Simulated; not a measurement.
# Co4B4NdHo, PBE: a self-consistent calculation at fixed positions

Program: an electronic-structure code (development build), plane waves with its own PAW datasets. The cell is a crystal's, with a point defect. It was generated, and needn't be a real material.

## Input

Lengths are in Å, energies in eV and positions fractional. Keys for the starting density, mixing and convergence are left out.

```yaml
crystal:
  lattice:
    - [-0.026524, 7.113006, -0.010038]
    - [3.590118, -0.013262, 0.010801]
    - [1.774361, 1.778157, -4.655446]
  atoms:
    - { symbol: Co, position: [0.356094, 0.172144, 0.605366] }
    - { symbol: Co, position: [0.877353, 0.195144, 0.51781] }
    - { symbol: Co, position: [0.136497, 0.775842, 0.472535] }
    - { symbol: Co, position: [0.625125, 0.774156, 0.443628] }
    - { symbol: B, position: [0.205384, 0.342631, 0.242112] }
    - { symbol: B, position: [0.713057, 0.372134, 0.185969] }
    - { symbol: B, position: [0.326691, 0.660716, 0.774326] }
    - { symbol: B, position: [0.81254, 0.572072, 0.708643] }
    - { symbol: Nd, position: [0.992876, 0.044916, 0.965386] }
    - { symbol: Ho, position: [0.502192, 0.98936, 0.02092] }
kpoints:
  mp_grid: { grid: [3, 5, 4], shift: [0.0, 0.5, 0.0] }
magnetization:
  spin_polarized: false
scf:
  occupations: { method: fermi_dirac }
  lower_state_search: "off"
hamiltonian:
  pseudopotentials: { kind: paw }
  xc: pbe
basis:
  ecutwfc: 420
```

## Result

- Free energy: -39776.0494 eV per cell, -3977.6049 eV per atom (its zero depends on the PAW datasets)
- Energy extrapolated to zero smearing: -39775.4865 eV per cell
- Valence electrons: 115
- k-points at the start of the run: 31
- Spin: not polarised

Electrons near each atom are the smooth valence density's integral over a sphere (radii in Å: Co 1.39, B 1.15, Nd 1.40, Ho 1.40). The spheres may overlap, only waves up to 11 Å⁻¹ are summed, and the values aren't ionic charges.

| Atom | Electrons |
|---|---|
| Co 1 | 17.37 |
| Co 2 | 17.25 |
| Co 3 | 17.16 |
| Co 4 | 17.11 |
| B 5 | 2.80 |
| B 6 | 2.76 |
| B 7 | 3.19 |
| B 8 | 2.94 |
| Nd 9 | 11.84 |
| Ho 10 | 19.24 |

Long-wave Fourier components of the smooth valence density, as its integral over the cell times exp(-iG·r), in electrons:

| h k l | d, Å | Re | Im |
|---|---|---|---|
| 1 0 0 | 6.639 | -6.48 | -1.27 |
| 1 0 1 | 4.685 | -3.37 | 2.29 |
| 0 0 1 | 4.658 | -27.7 | 3.09 |
| 0 1 0 | 3.357 | 32.6 | 0.44 |
| 0 1 1 | 3.343 | 19.4 | -2.56 |
| 2 0 1 | 3.326 | 4.64 | 0.74 |
| 2 0 0 | 3.320 | 12.3 | 0.96 |
| 1 0 -1 | 3.297 | -17.1 | -0.44 |
| 1 -1 0 | 3.171 | -8.76 | 3.45 |
| 1 1 1 | 3.147 | -10.3 | 1.18 |
| 1 -1 -1 | 2.847 | -12.9 | -2.60 |
| 1 1 0 | 2.846 | -7.45 | -7.33 |
| 2 -1 0 | 2.536 | -24.1 | 4.76 |
| 2 1 1 | 2.517 | -24.6 | -4.59 |

This state isn't known to be the ground state.
